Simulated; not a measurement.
# Sn4Pd4P4, a composed functional: a self-consistent calculation at fixed positions

Program: an electronic-structure code (development build), plane waves with its own PAW datasets. The cell is a known structure type with other elements put in, then strained and with its atoms displaced. It was generated, and needn't be a real material.

## Input

Lengths are in Å, energies in eV and positions fractional. Keys for the starting density, mixing and convergence are left out.

```yaml
crystal:
  lattice:
    - [7.013843, 0.113222, -0.000811]
    - [0.070641, 4.225681, -0.078983]
    - [-0.000859, -0.134027, 7.563719]
  atoms:
    - { symbol: Sn, position: [0.306626, 0.247815, 0.387121] }
    - { symbol: Sn, position: [0.199214, 0.811689, 0.887601] }
    - { symbol: Sn, position: [0.835021, 0.291968, 0.089052] }
    - { symbol: Sn, position: [0.714898, 0.729477, 0.565237] }
    - { symbol: Pd, position: [0.238466, 0.26903, 0.087111] }
    - { symbol: Pd, position: [0.282587, 0.678064, 0.549831] }
    - { symbol: Pd, position: [0.668889, 0.230678, 0.420473] }
    - { symbol: Pd, position: [0.747865, 0.822267, 0.955159] }
    - { symbol: P, position: [0.019174, 0.289673, 0.704574] }
    - { symbol: P, position: [0.481778, 0.791573, 0.208795] }
    - { symbol: P, position: [0.483049, 0.27467, 0.792612] }
    - { symbol: P, position: [0.030112, 0.765168, 0.305172] }
kpoints:
  mp_grid: { grid: [3, 4, 3], shift: [0.5, 0.0, 0.5] }
magnetization:
  spin_polarized: false
scf:
  occupations: { method: fermi_dirac, width: 0.1018 }
  lower_state_search: "off"
hamiltonian:
  pseudopotentials: { kind: paw }
  xc: { exchange: slater, correlation: lda }
total_charge: -2
basis:
  ecutwfc: 420
```

## Result

- Free energy: -53768.9917 eV per cell, -4480.7493 eV per atom (its zero depends on the PAW datasets)
- Energy extrapolated to zero smearing: -53768.8810 eV per cell
- Valence electrons: 150
- k-points at the start of the run: 19
- Spin: not polarised

Electrons near each atom are the smooth valence density's integral over a sphere (radii in Å: Sn 1.40, Pd 1.40, P 1.39). The spheres may overlap, only waves up to 11 Å⁻¹ are summed, and the values aren't ionic charges.

| Atom | Electrons |
|---|---|
| Sn 1 | 13.07 |
| Sn 2 | 12.50 |
| Sn 3 | 12.61 |
| Sn 4 | 12.56 |
| Pd 5 | 17.71 |
| Pd 6 | 17.80 |
| Pd 7 | 17.72 |
| Pd 8 | 17.58 |
| P 9 | 4.26 |
| P 10 | 4.41 |
| P 11 | 4.23 |
| P 12 | 4.32 |

Long-wave Fourier components of the smooth valence density, as its integral over the cell times exp(-iG·r), in electrons:

| h k l | d, Å | Re | Im |
|---|---|---|---|
| 0 0 1 | 7.560 | -1.51 | -8.52 |
| 1 0 0 | 7.011 | -7.30 | -4.47 |
| 1 0 1 | 5.142 | 18.5 | 5.27 |
| 1 0 -1 | 5.139 | 19.7 | -0.55 |
| 0 1 0 | 4.222 | -0.05 | -3.18 |
| 0 0 2 | 3.780 | 41.1 | 2.27 |
| 0 1 -1 | 3.744 | 41.9 | -3.40 |
| 1 1 0 | 3.671 | -3.90 | 10.1 |
| 0 1 1 | 3.630 | -21.0 | -1.09 |
| 1 -1 0 | 3.565 | 3.19 | 5.30 |
| 2 0 0 | 3.506 | -62.7 | -3.84 |
| 1 1 -1 | 3.343 | -17.7 | -15.2 |
| 1 0 2 | 3.328 | -8.76 | 1.08 |
| 1 0 -2 | 3.326 | 0.32 | 15.8 |

This state isn't known to be the ground state.
